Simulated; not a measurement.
# As4O6KN3, a composed functional: a self-consistent calculation at fixed positions

Program: an electronic-structure code (development build), plane waves with its own PAW datasets. The cell is disordered. It was generated, and needn't be a real material.

## Input

Lengths are in Å, energies in eV and positions fractional. Keys for the starting density, mixing and convergence are left out.

```yaml
crystal:
  lattice:
    - [6.17136, 0.434757, 0.580351]
    - [0.514673, 5.187331, -0.55658]
    - [1.122233, 0.132279, 7.6687]
  atoms:
    - { symbol: As, position: [0.283371, 0.32941, 0.867735] }
    - { symbol: As, position: [0.109527, 0.185788, 0.218871] }
    - { symbol: As, position: [0.880368, 0.680024, 0.04639] }
    - { symbol: As, position: [0.437103, 0.782628, 0.985177] }
    - { symbol: O, position: [0.801756, 0.721212, 0.737339] }
    - { symbol: O, position: [0.302433, 0.11574, 0.568516] }
    - { symbol: O, position: [0.516571, 0.924967, 0.693734] }
    - { symbol: O, position: [0.710276, 0.015587, 0.302116] }
    - { symbol: O, position: [0.913008, 0.54506, 0.458887] }
    - { symbol: O, position: [0.014919, 0.372215, 0.668273] }
    - { symbol: K, position: [0.439682, 0.57019, 0.388083] }
    - { symbol: "N", position: [0.114723, 0.809347, 0.765123] }
    - { symbol: "N", position: [0.708801, 0.206632, 0.598922] }
    - { symbol: "N", position: [0.792064, 0.136629, 0.851459] }
kpoints:
  mp_grid: { grid: [3, 4, 3], shift: [0.5, 0.5, 0.5] }
magnetization:
  spin_polarized: false
scf:
  occupations: { method: fermi_dirac }
  lower_state_search: "off"
hamiltonian:
  pseudopotentials: { kind: paw }
  xc:
    exchange: { pbe: { weight: 1.0, kappa: 0.957, mu: 0.2176 } }
    correlation: pbe
basis:
  ecutwfc: 420
```

## Result

- Free energy: -25489.4959 eV per cell, -1820.6783 eV per atom (its zero depends on the PAW datasets)
- Energy extrapolated to zero smearing: -25489.3040 eV per cell
- Valence electrons: 120
- k-points at the start of the run: 18
- Spin: not polarised

Electrons near each atom are the smooth valence density's integral over a sphere (radii in Å: As 1.40, O 0.95, K 1.40, N 1.02). The spheres may overlap, only waves up to 11 Å⁻¹ are summed, and the values aren't ionic charges.

| Atom | Electrons |
|---|---|
| As 1 | 13.47 |
| As 2 | 13.44 |
| As 3 | 13.45 |
| As 4 | 13.57 |
| O 5 | 5.21 |
| O 6 | 5.24 |
| O 7 | 5.26 |
| O 8 | 5.25 |
| O 9 | 5.21 |
| O 10 | 5.17 |
| K 11 | 7.81 |
| N 12 | 4.13 |
| N 13 | 4.04 |
| N 14 | 4.09 |

Long-wave Fourier components of the smooth valence density, as its integral over the cell times exp(-iG·r), in electrons:

| h k l | d, Å | Re | Im |
|---|---|---|---|
| 0 0 1 | 7.479 | 14.3 | 11.4 |
| 1 0 0 | 5.938 | 4.71 | -6.00 |
| 1 0 1 | 5.356 | 3.22 | -12.8 |
| 0 1 0 | 5.143 | -0.30 | 2.01 |
| 0 1 -1 | 4.487 | 0.78 | 15.8 |
| 1 1 0 | 4.288 | -27.9 | -8.88 |
| 1 0 -1 | 4.166 | -1.75 | 1.01 |
| 0 1 1 | 4.025 | -1.26 | 13.3 |
| 1 1 1 | 3.866 | -16.0 | -8.40 |
| 0 0 2 | 3.740 | -0.74 | 3.17 |
| 1 0 2 | 3.601 | -3.34 | -11.1 |
| 1 1 -1 | 3.589 | 2.40 | 7.28 |
| 1 -1 0 | 3.581 | 8.63 | 11.2 |
| 1 -1 1 | 3.571 | 13.3 | -5.96 |

This state isn't known to be the ground state.
